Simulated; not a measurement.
# O8HfV4, r2SCAN: a self-consistent calculation at fixed positions

Program: an electronic-structure code (development build), plane waves with its own PAW datasets. The cell is a known structure type with other elements put in, at an estimated volume. It was generated, and needn't be a real material.

## Input

Lengths are in Å, energies in eV and positions fractional. Keys for the starting density, mixing and convergence are left out.

```yaml
crystal:
  lattice:
    - [0.0, 2.83081758, 0.0]
    - [0.04278843, -1.41540879, 6.66528924]
    - [6.70807767, -1.41540879, 0.0]
  atoms:
    - { symbol: O, position: [0.162, 0.623, 0.701] }
    - { symbol: O, position: [0.838, 0.377, 0.299] }
    - { symbol: O, position: [0.153, 0.358, 0.948] }
    - { symbol: O, position: [0.847, 0.642, 0.052] }
    - { symbol: Hf, position: [0.5, 0.0, 0.0] }
    - { symbol: O, position: [0.54, 0.701, 0.379] }
    - { symbol: O, position: [0.46, 0.299, 0.621] }
    - { symbol: V, position: [0.163, 0.816, 0.51] }
    - { symbol: V, position: [0.837, 0.184, 0.49] }
    - { symbol: O, position: [0.205, 0.051, 0.359] }
    - { symbol: O, position: [0.795, 0.949, 0.641] }
    - { symbol: V, position: [0.347, 0.511, 0.183] }
    - { symbol: V, position: [0.653, 0.489, 0.817] }
kpoints:
  mp_grid: { grid: [7, 3, 3], shift: [0.0, 0.5, 0.5] }
magnetization:
  spin_polarized: false
scf:
  occupations: { method: fermi_dirac, width: 0.0121 }
  lower_state_search: "off"
hamiltonian:
  pseudopotentials: { kind: paw }
  xc: r2scan
basis:
  ecutwfc: 500
```

## Result

- Free energy: -31955.5056 eV per cell, -2458.1158 eV per atom (its zero depends on the PAW datasets)
- Energy extrapolated to zero smearing: -31955.5020 eV per cell
- Valence electrons: 126
- k-points at the start of the run: 32
- Spin: not polarised

Electrons near each atom are the smooth valence density's integral over a sphere (radii in Å: O 0.95, Hf 1.40, V 1.40). The spheres may overlap, only waves up to 11 Å⁻¹ are summed, and the values aren't ionic charges.

| Atom | Electrons |
|---|---|
| O 1 | 5.93 |
| O 2 | 5.93 |
| O 3 | 5.89 |
| O 4 | 5.89 |
| Hf 5 | 23.71 |
| O 6 | 5.93 |
| O 7 | 5.93 |
| V 8 | 14.40 |
| V 9 | 14.40 |
| O 10 | 5.89 |
| O 11 | 5.89 |
| V 12 | 14.31 |
| V 13 | 14.31 |

Long-wave Fourier components of the smooth valence density, as its integral over the cell times exp(-iG·r), in electrons:

| h k l | d, Å | Re | Im |
|---|---|---|---|
| 0 0 1 | 6.708 | 1.66 | 0.00 |
| 0 1 0 | 6.665 | 1.72 | 0.00 |
| 0 1 1 | 4.743 | -3.49 | 0.00 |
| 0 1 -1 | 4.713 | -3.65 | 0.00 |
| 0 0 2 | 3.354 | 22.7 | 0.00 |
| 0 2 0 | 3.333 | 22.2 | 0.00 |
| 0 1 2 | 3.004 | 38.9 | 0.00 |
| 0 2 1 | 2.992 | 29.3 | 0.00 |
| 0 1 -2 | 2.988 | 29.1 | 0.00 |
| 0 2 -1 | 2.977 | 38.8 | 0.00 |
| 1 0 0 | 2.713 | -13.1 | 0.00 |
| 1 -1 -1 | 2.713 | -13.1 | 0.00 |
| 1 0 -1 | 2.711 | -13.2 | 0.00 |
| 1 -1 0 | 2.711 | -13.2 | 0.00 |

This state isn't known to be the ground state.
